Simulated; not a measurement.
# C2O2I2, r2SCAN: a self-consistent calculation at fixed positions

Program: an electronic-structure code (development build), plane waves with its own PAW datasets. The cell is a known structure type with other elements put in, then strained and with its atoms displaced. It was generated, and needn't be a real material.

## Input

Lengths are in Å, energies in eV and positions fractional. Keys for the starting density, mixing and convergence are left out.

```yaml
crystal:
  lattice:
    - [3.935333, 0.019447, -0.008734]
    - [0.016271, 3.324319, -0.00366]
    - [-0.018902, -0.009467, 8.565354]
  atoms:
    - { symbol: C, position: [0.258347, 0.235529, 0.102349] }
    - { symbol: C, position: [0.751198, 0.733064, 0.900131] }
    - { symbol: O, position: [0.245658, 0.762447, 0.966947] }
    - { symbol: O, position: [0.751736, 0.266198, 0.03344] }
    - { symbol: I, position: [0.272677, 0.726236, 0.316479] }
    - { symbol: I, position: [0.75108, 0.250014, 0.685455] }
kpoints:
  mp_grid: { grid: [5, 5, 2], shift: [0.5, 0.0, 0.5] }
magnetization:
  spin_polarized: false
scf:
  occupations: { method: fermi_dirac }
  lower_state_search: "off"
hamiltonian:
  pseudopotentials: { kind: paw }
  xc: r2scan
basis:
  ecutwfc: 500
```

## Result

- Free energy: -16680.4242 eV per cell, -2780.0707 eV per atom (its zero depends on the PAW datasets)
- Energy extrapolated to zero smearing: -16680.3631 eV per cell
- Valence electrons: 54
- k-points at the start of the run: 25
- Spin: not polarised

Electrons near each atom are the smooth valence density's integral over a sphere (radii in Å: C 1.06, O 0.95, I 1.40). The spheres may overlap, only waves up to 11 Å⁻¹ are summed, and the values aren't ionic charges.

| Atom | Electrons |
|---|---|
| C 1 | 3.04 |
| C 2 | 3.05 |
| O 3 | 5.37 |
| O 4 | 5.38 |
| I 5 | 14.99 |
| I 6 | 14.98 |

Long-wave Fourier components of the smooth valence density, as its integral over the cell times exp(-iG·r), in electrons:

| h k l | d, Å | Re | Im |
|---|---|---|---|
| 0 0 1 | 8.565 | 4.62 | 0.02 |
| 0 0 2 | 4.283 | -6.40 | 0.16 |
| 1 0 0 | 3.935 | -1.57 | 0.13 |
| 1 0 -1 | 3.582 | 22.5 | -1.55 |
| 1 0 1 | 3.570 | -21.0 | 1.75 |
| 0 1 0 | 3.324 | -1.77 | -0.11 |
| 0 1 -1 | 3.101 | -14.0 | -1.39 |
| 0 1 1 | 3.097 | 15.0 | 1.31 |
| 1 0 -2 | 2.904 | -12.9 | 0.75 |
| 1 0 2 | 2.891 | 14.8 | -1.12 |
| 0 0 3 | 2.855 | 23.6 | -0.32 |
| 0 1 -2 | 2.629 | 20.3 | 1.25 |
| 0 1 2 | 2.623 | -18.7 | -0.67 |
| 1 1 0 | 2.552 | 21.6 | -0.84 |

This state isn't known to be the ground state.
